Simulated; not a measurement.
# Cd2Y, PBE: a self-consistent calculation at fixed positions

Program: an electronic-structure code (development build), plane waves with its own PAW datasets. The cell matches entry 2106144 of the Crystallography Open Database, at 0.972 times its volume per atom.

## Input

Lengths are in Å, energies in eV and positions fractional. Keys for the starting density, mixing and convergence are left out.

```yaml
crystal:
  lattice:
    - [4.836473, 0.0, 0.0]
    - [-2.418236, 4.188512, 0.0]
    - [0.0, 0.0, 3.468351]
  atoms:
    - { symbol: Cd, position: [0.3333, 0.6667, 0.4783] }
    - { symbol: Cd, position: [0.6667, 0.3333, 0.5217] }
    - { symbol: "Y", position: [0.0, 0.0, 0.0] }
kpoints:
  mp_grid: { grid: [4, 4, 5], shift: [0.0, 0.0, 0.5] }
magnetization:
  spin_polarized: false
scf:
  occupations: { method: fermi_dirac }
  lower_state_search: "off"
hamiltonian:
  pseudopotentials: { kind: paw }
  xc: pbe
basis:
  ecutwfc: 420
```

## Result

- Free energy: -20358.5702 eV per cell, -6786.1901 eV per atom (its zero depends on the PAW datasets)
- Energy extrapolated to zero smearing: -20358.5385 eV per cell
- Valence electrons: 51
- k-points at the start of the run: 27
- Spin: not polarised

Electrons near each atom are the smooth valence density's integral over a sphere (radii in Å: Cd 1.40, Y 1.40). The spheres may overlap, only waves up to 11 Å⁻¹ are summed, and the values aren't ionic charges.

| Atom | Electrons |
|---|---|
| Cd 1 | 18.89 |
| Cd 2 | 18.89 |
| Y 3 | 8.83 |

Long-wave Fourier components of the smooth valence density, as the integral over the cell of the density times exp(-iG·r), in electrons:

| h k l | d, Å | Re | Im |
|---|---|---|---|
| 0 1 0 | 4.189 | -8.93 | 0.00 |
| 1 0 0 | 4.189 | -8.93 | 0.00 |
| 1 -1 0 | 4.189 | -8.95 | 0.00 |
| 0 0 1 | 3.468 | -23.2 | 0.00 |
| 0 1 1 | 2.671 | 19.6 | 0.00 |
| 0 1 -1 | 2.671 | 13.8 | 0.00 |
| 1 0 1 | 2.671 | 13.8 | 0.00 |
| 1 0 -1 | 2.671 | 19.6 | 0.00 |
| 1 -1 1 | 2.671 | 19.6 | 0.00 |
| 1 -1 -1 | 2.671 | 13.8 | 0.00 |
| 1 1 0 | 2.418 | 26.5 | 0.00 |
| 1 -2 0 | 2.418 | 26.5 | 0.00 |
| 2 -1 0 | 2.418 | 26.5 | 0.00 |
| 0 2 0 | 2.094 | -6.54 | 0.00 |

This state isn't known to be the ground state.
